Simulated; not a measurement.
# Ni2C2Tm, PBE: a self-consistent calculation at fixed positions

Program: an electronic-structure code (development build), plane waves with its own PAW datasets. The cell is a known structure type with other elements put in, then strained and with its atoms displaced. It was generated, and needn't be a real material.

## Input

Lengths are in Å, energies in eV and positions fractional. Keys for the starting density, mixing and convergence are left out.

```yaml
crystal:
  lattice:
    - [0.077246, 3.638611, -0.039033]
    - [3.736194, 0.077246, -0.020391]
    - [1.931589, 1.905534, -4.333998]
  atoms:
    - { symbol: Ni, position: [0.771201, 0.234213, 0.48287] }
    - { symbol: Ni, position: [0.206549, 0.747835, 0.536485] }
    - { symbol: C, position: [0.347044, 0.375101, 0.257117] }
    - { symbol: C, position: [0.65191, 0.615853, 0.729669] }
    - { symbol: Tm, position: [0.982414, 0.958018, 0.999205] }
kpoints:
  mp_grid: { grid: [5, 5, 4], shift: [0.5, 0.0, 0.5] }
magnetization:
  spin_polarized: false
scf:
  occupations: { method: fermi_dirac }
  lower_state_search: "off"
hamiltonian:
  pseudopotentials: { kind: paw }
  xc: pbe
basis:
  ecutwfc: 420
```

## Result

- Free energy: -25091.0359 eV per cell, -5018.2072 eV per atom (its zero depends on the PAW datasets)
- Energy extrapolated to zero smearing: -25090.8196 eV per cell
- Valence electrons: 67
- k-points at the start of the run: 50
- Spin: not polarised

Electrons near each atom are the smooth valence density's integral over a sphere (radii in Å: Ni 1.38, C 1.06, Tm 1.40). The spheres may overlap, only waves up to 11 Å⁻¹ are summed, and the values aren't ionic charges.

| Atom | Electrons |
|---|---|
| Ni 1 | 18.19 |
| Ni 2 | 18.26 |
| C 3 | 3.54 |
| C 4 | 3.62 |
| Tm 5 | 20.99 |

Long-wave Fourier components of the smooth valence density, as its integral over the cell times exp(-iG·r), in electrons:

| h k l | d, Å | Re | Im |
|---|---|---|---|
| 0 0 1 | 4.303 | -12.4 | 1.93 |
| 0 1 1 | 3.438 | 6.99 | 4.33 |
| 0 1 0 | 3.412 | 13.7 | 4.38 |
| 1 0 1 | 3.375 | 11.7 | 1.76 |
| 1 0 0 | 3.324 | 19.4 | 2.24 |
| 1 1 1 | 2.661 | -7.96 | 4.04 |
| 1 -1 0 | 2.552 | -6.50 | -2.60 |
| 1 1 2 | 2.287 | 34.9 | 4.99 |
| 0 1 2 | 2.287 | 23.7 | 3.24 |
| 1 0 2 | 2.276 | 12.0 | 1.91 |
| 0 1 -1 | 2.263 | 17.6 | 3.61 |
| 1 1 0 | 2.240 | 33.9 | 7.52 |
| 1 0 -1 | 2.229 | 7.01 | 0.15 |
| 1 -1 1 | 2.203 | 35.3 | -2.91 |

This state isn't known to be the ground state.
